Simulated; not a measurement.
# Cs3SiF6, HSE06: a self-consistent calculation at fixed positions

Program: an electronic-structure code (development build), plane waves with its own PAW datasets. The cell is a known structure type with other elements put in, at an estimated volume. It was generated, and needn't be a real material.

## Input

Lengths are in Å, energies in eV and positions fractional. Keys for the starting density, mixing and convergence are left out.

```yaml
crystal:
  lattice:
    - [0.0, 4.764713, 4.764713]
    - [4.764713, 0.0, 4.764713]
    - [4.764713, 4.764713, 0.0]
  atoms:
    - { symbol: Cs, position: [0.75, 0.75, 0.75] }
    - { symbol: Cs, position: [0.25, 0.25, 0.25] }
    - { symbol: Cs, position: [0.0, 0.0, 0.0] }
    - { symbol: Si, position: [0.5, 0.5, 0.5] }
    - { symbol: F, position: [0.2965, 0.7035, 0.7035] }
    - { symbol: F, position: [0.7035, 0.2965, 0.7035] }
    - { symbol: F, position: [0.7035, 0.2965, 0.2965] }
    - { symbol: F, position: [0.2965, 0.7035, 0.2965] }
    - { symbol: F, position: [0.7035, 0.7035, 0.2965] }
    - { symbol: F, position: [0.2965, 0.2965, 0.7035] }
kpoints:
  mp_grid: { grid: [2, 2, 2], shift: [0, 0, 0] }
magnetization:
  spin_polarized: false
scf:
  occupations: { method: fermi_dirac, width: 0.0285 }
hamiltonian:
  pseudopotentials: { kind: paw }
  xc: hse06
basis:
  ecutwfc: 420
```

## Result

The hybrid ran on the mesh above. Its free energy and density were then corrected to a 3×3×3 mesh, by adding the change that a PBE run showed between the two meshes.

- Free energy: -22521.1264 eV per cell, -2252.1126 eV per atom (its zero depends on the PAW datasets)
- Valence electrons: 73
- k-points at the start of the run: 3
- Spin: not polarised

Electrons near each atom are the smooth valence density's integral over a sphere (radii in Å: Cs 1.40, Si 1.40, F 0.96). The spheres may overlap, only waves up to 11 Å⁻¹ are summed, and the values aren't ionic charges.

| Atom | Electrons |
|---|---|
| Cs 1 | 6.68 |
| Cs 2 | 6.68 |
| Cs 3 | 6.73 |
| Si 4 | 3.99 |
| F 5 | 6.73 |
| F 6 | 6.73 |
| F 7 | 6.73 |
| F 8 | 6.73 |
| F 9 | 6.73 |
| F 10 | 6.73 |

Long-wave Fourier components of the smooth valence density, as its integral over the cell times exp(-iG·r), in electrons:

| h k l | d, Å | Re | Im |
|---|---|---|---|
| 0 0 1 | 5.502 | -7.67 | 0.00 |
| 0 1 0 | 5.502 | -7.67 | 0.00 |
| 1 0 0 | 5.502 | -7.67 | 0.00 |
| 1 1 1 | 5.502 | -7.67 | 0.00 |
| 0 1 1 | 4.765 | 11.7 | 0.00 |
| 1 0 1 | 4.765 | 11.7 | 0.00 |
| 1 1 0 | 4.765 | 11.7 | 0.00 |
| 0 1 -1 | 3.369 | 4.39 | 0.00 |
| 1 0 -1 | 3.369 | 4.39 | 0.00 |
| 1 1 2 | 3.369 | 4.39 | 0.00 |
| 1 2 1 | 3.369 | 4.39 | 0.00 |
| 1 -1 0 | 3.369 | 4.39 | 0.00 |
| 2 1 1 | 3.369 | 4.39 | 0.00 |
| 0 1 2 | 2.873 | 4.13 | 0.00 |

This state isn't known to be the ground state.
